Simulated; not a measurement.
# Pt4Ge8, a composed functional: a self-consistent calculation at fixed positions

Program: an electronic-structure code (development build), plane waves with its own PAW datasets. The cell is disordered. It was generated, and needn't be a real material.

## Input

Lengths are in Å, energies in eV and positions fractional. Keys for the starting density, mixing and convergence are left out.

```yaml
crystal:
  lattice:
    - [6.999094, 0.292176, 0.72949]
    - [0.175652, 6.073725, 0.496719]
    - [-1.335223, 0.238778, 5.534615]
  atoms:
    - { symbol: Pt, position: [0.913765, 0.86058, 0.611365] }
    - { symbol: Pt, position: [0.582889, 0.16562, 0.216026] }
    - { symbol: Pt, position: [0.619341, 0.175366, 0.721146] }
    - { symbol: Pt, position: [0.197718, 0.061214, 0.912506] }
    - { symbol: Ge, position: [0.91991, 0.431942, 0.833469] }
    - { symbol: Ge, position: [0.540958, 0.785028, 0.992355] }
    - { symbol: Ge, position: [0.002163, 0.738578, 0.148335] }
    - { symbol: Ge, position: [0.185635, 0.48619, 0.540998] }
    - { symbol: Ge, position: [0.684168, 0.548467, 0.413057] }
    - { symbol: Ge, position: [0.978095, 0.184001, 0.25595] }
    - { symbol: Ge, position: [0.315324, 0.986661, 0.479521] }
    - { symbol: Ge, position: [0.284303, 0.483268, 0.011848] }
kpoints:
  mp_grid: { grid: [3, 3, 3], shift: [0.0, 0.0, 0.0] }
magnetization:
  spin_polarized: false
scf:
  occupations: { method: fermi_dirac, width: 0.064 }
  lower_state_search: "off"
hamiltonian:
  pseudopotentials: { kind: paw }
  xc: { exchange: { slater: 0.41, pbe: 0.59 }, correlation: lda }
basis:
  ecutwfc: 420
```

## Result

- Free energy: -84117.4364 eV per cell, -7009.7864 eV per atom (its zero depends on the PAW datasets)
- Energy extrapolated to zero smearing: -84117.3944 eV per cell
- Valence electrons: 184
- k-points at the start of the run: 14
- Spin: not polarised

Electrons near each atom are the smooth valence density's integral over a sphere (radii in Å: Pt 1.40, Ge 1.40). The spheres may overlap, only waves up to 11 Å⁻¹ are summed, and the values aren't ionic charges.

| Atom | Electrons |
|---|---|
| Pt 1 | 16.82 |
| Pt 2 | 16.82 |
| Pt 3 | 16.79 |
| Pt 4 | 16.84 |
| Ge 5 | 12.93 |
| Ge 6 | 12.71 |
| Ge 7 | 12.78 |
| Ge 8 | 12.79 |
| Ge 9 | 12.69 |
| Ge 10 | 12.81 |
| Ge 11 | 12.71 |
| Ge 12 | 12.85 |

Long-wave Fourier components of the smooth valence density, as its integral over the cell times exp(-iG·r), in electrons:

| h k l | d, Å | Re | Im |
|---|---|---|---|
| 1 0 0 | 6.951 | 9.54 | -1.09 |
| 0 1 0 | 6.029 | 11.0 | -11.0 |
| 0 0 1 | 5.605 | 4.83 | 1.51 |
| 1 1 0 | 4.785 | -8.33 | 9.66 |
| 1 0 -1 | 4.698 | -6.40 | -15.6 |
| 0 1 1 | 4.390 | -0.53 | -0.01 |
| 1 -1 0 | 4.355 | -9.61 | -13.8 |
| 1 0 1 | 4.091 | -1.79 | -7.01 |
| 0 1 -1 | 3.869 | -1.84 | -1.92 |
| 1 -1 -1 | 3.783 | -2.94 | 18.8 |
| 1 1 1 | 3.644 | -5.09 | -14.3 |
| 1 1 -1 | 3.634 | -0.77 | 1.34 |
| 2 0 0 | 3.476 | 7.37 | -16.6 |
| 1 -1 1 | 3.175 | -1.74 | 9.18 |

This state isn't known to be the ground state.
